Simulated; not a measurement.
# Ba2Hg, r2SCAN: a self-consistent calculation at fixed positions

Program: an electronic-structure code (development build), plane waves with its own PAW datasets. The cell is a crystal's, with a point defect. It was generated, and needn't be a real material.

## Input

Lengths are in Å, energies in eV and positions fractional. Keys for the starting density, mixing and convergence are left out.

```yaml
crystal:
  lattice:
    - [0.028644, 4.21859, 0.015252]
    - [4.199842, 0.028644, 0.065437]
    - [1.99591, 2.096036, -7.426792]
  atoms:
    - { symbol: Ba, position: [0.372707, 0.342821, 0.273757] }
    - { symbol: Hg, position: [0.611647, 0.639146, 0.730482] }
    - { symbol: Ba, position: [0.007141, 0.013006, 0.000991] }
kpoints:
  mp_grid: { grid: [5, 5, 3], shift: [0.5, 0.0, 0.5] }
magnetization:
  spin_polarized: false
scf:
  occupations: { method: cold, width: 0.0675 }
  lower_state_search: "off"
hamiltonian:
  pseudopotentials: { kind: paw }
  xc: r2scan
basis:
  ecutwfc: 500
```

## Result

- Free energy: -25756.3986 eV per cell, -8585.4662 eV per atom (its zero depends on the PAW datasets)
- Energy extrapolated to zero smearing: -25756.3975 eV per cell
- Valence electrons: 40
- k-points at the start of the run: 38
- Spin: not polarised

Electrons near each atom are the smooth valence density's integral over a sphere (radii in Å: Ba 1.40, Hg 1.40). The spheres may overlap, only waves up to 11 Å⁻¹ are summed, and the values aren't ionic charges.

| Atom | Electrons |
|---|---|
| Ba 1 | 7.41 |
| Hg 2 | 18.52 |
| Ba 3 | 7.43 |

Long-wave Fourier components of the smooth valence density, as its integral over the cell times exp(-iG·r), in electrons:

| h k l | d, Å | Re | Im |
|---|---|---|---|
| 0 0 1 | 7.464 | 4.65 | 10.2 |
| 0 1 0 | 4.075 | -7.50 | 7.05 |
| 1 0 0 | 4.067 | -10.1 | 5.98 |
| 1 0 1 | 4.052 | -6.31 | -9.02 |
| 0 1 1 | 4.009 | -9.09 | -8.21 |
| 0 0 2 | 3.732 | -13.9 | -2.18 |
| 0 1 -1 | 3.259 | 18.5 | 5.32 |
| 1 0 -1 | 3.229 | 16.6 | 6.63 |
| 1 0 2 | 3.207 | 18.9 | -4.21 |
| 0 1 2 | 3.160 | 17.0 | -5.68 |
| 1 1 1 | 2.996 | 19.0 | 1.25 |
| 1 -1 0 | 2.956 | 18.6 | 1.66 |
| 1 1 0 | 2.807 | 2.21 | -9.30 |
| 1 -1 1 | 2.764 | -1.50 | 8.54 |

This state isn't known to be the ground state.
